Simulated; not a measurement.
# FeO3La, PBE: a self-consistent calculation at fixed positions

Program: an electronic-structure code (development build), plane waves with its own PAW datasets. The cell is strained, with displaced atoms. It was generated, and needn't be a real material.

## Input

Lengths are in Å, energies in eV and positions fractional. Keys for the starting density, mixing and convergence are left out.

```yaml
crystal:
  lattice:
    - [3.923685, 0.000695, 0.006581]
    - [0.000695, 3.930951, 0.005173]
    - [0.006581, 0.005173, 3.927052]
  atoms:
    - { symbol: Fe, position: [0.504225, 0.501899, 0.501476] }
    - { symbol: O, position: [0.498864, 0.505188, 0.009178] }
    - { symbol: O, position: [0.997481, 0.502876, 0.500153] }
    - { symbol: O, position: [0.496986, 0.993515, 0.499636] }
    - { symbol: La, position: [0.013153, 0.003201, 0.997909] }
kpoints:
  mp_grid: { grid: [5, 5, 5], shift: [0.0, 0.5, 0.5] }
magnetization:
  spin_polarized: false
scf:
  occupations: { method: fermi_dirac }
  lower_state_search: "off"
hamiltonian:
  pseudopotentials: { kind: paw }
  xc: pbe
basis:
  ecutwfc: 420
```

## Result

- Free energy: -12436.5055 eV per cell, -2487.3011 eV per atom (its zero depends on the PAW datasets)
- Energy extrapolated to zero smearing: -12436.4016 eV per cell
- Valence electrons: 45
- k-points at the start of the run: 63
- Spin: not polarised

Electrons near each atom are the smooth valence density's integral over a sphere (radii in Å: Fe 1.40, O 0.95, La 1.40). The spheres may overlap, only waves up to 11 Å⁻¹ are summed, and the values aren't ionic charges.

| Atom | Electrons |
|---|---|
| Fe 1 | 16.53 |
| O 2 | 5.66 |
| O 3 | 5.66 |
| O 4 | 5.66 |
| La 5 | 8.06 |

Long-wave Fourier components of the smooth valence density, as the integral over the cell of the density times exp(-iG·r), in electrons:

| h k l | d, Å | Re | Im |
|---|---|---|---|
| 0 1 0 | 3.931 | -12.2 | 0.51 |
| 0 0 1 | 3.927 | -12.2 | -0.11 |
| 1 0 0 | 3.924 | -12.2 | -0.20 |
| 0 1 1 | 2.782 | 10.1 | -0.13 |
| 1 0 1 | 2.780 | 10.0 | -0.39 |
| 1 1 0 | 2.777 | 9.99 | -1.14 |
| 1 -1 0 | 2.776 | 10.0 | -0.26 |
| 0 1 -1 | 2.775 | 10.0 | -0.49 |
| 1 0 -1 | 2.771 | 9.98 | -0.80 |
| 1 1 1 | 2.272 | 3.39 | 0.17 |
| 1 -1 1 | 2.268 | 3.38 | 0.10 |
| 1 -1 -1 | 2.267 | 3.35 | 0.28 |
| 1 1 -1 | 2.263 | 3.34 | 0.35 |
| 0 2 0 | 1.966 | 18.3 | -0.30 |

This state isn't known to be the ground state. Spin polarisation was switched off, and a magnetic state may lie much lower.
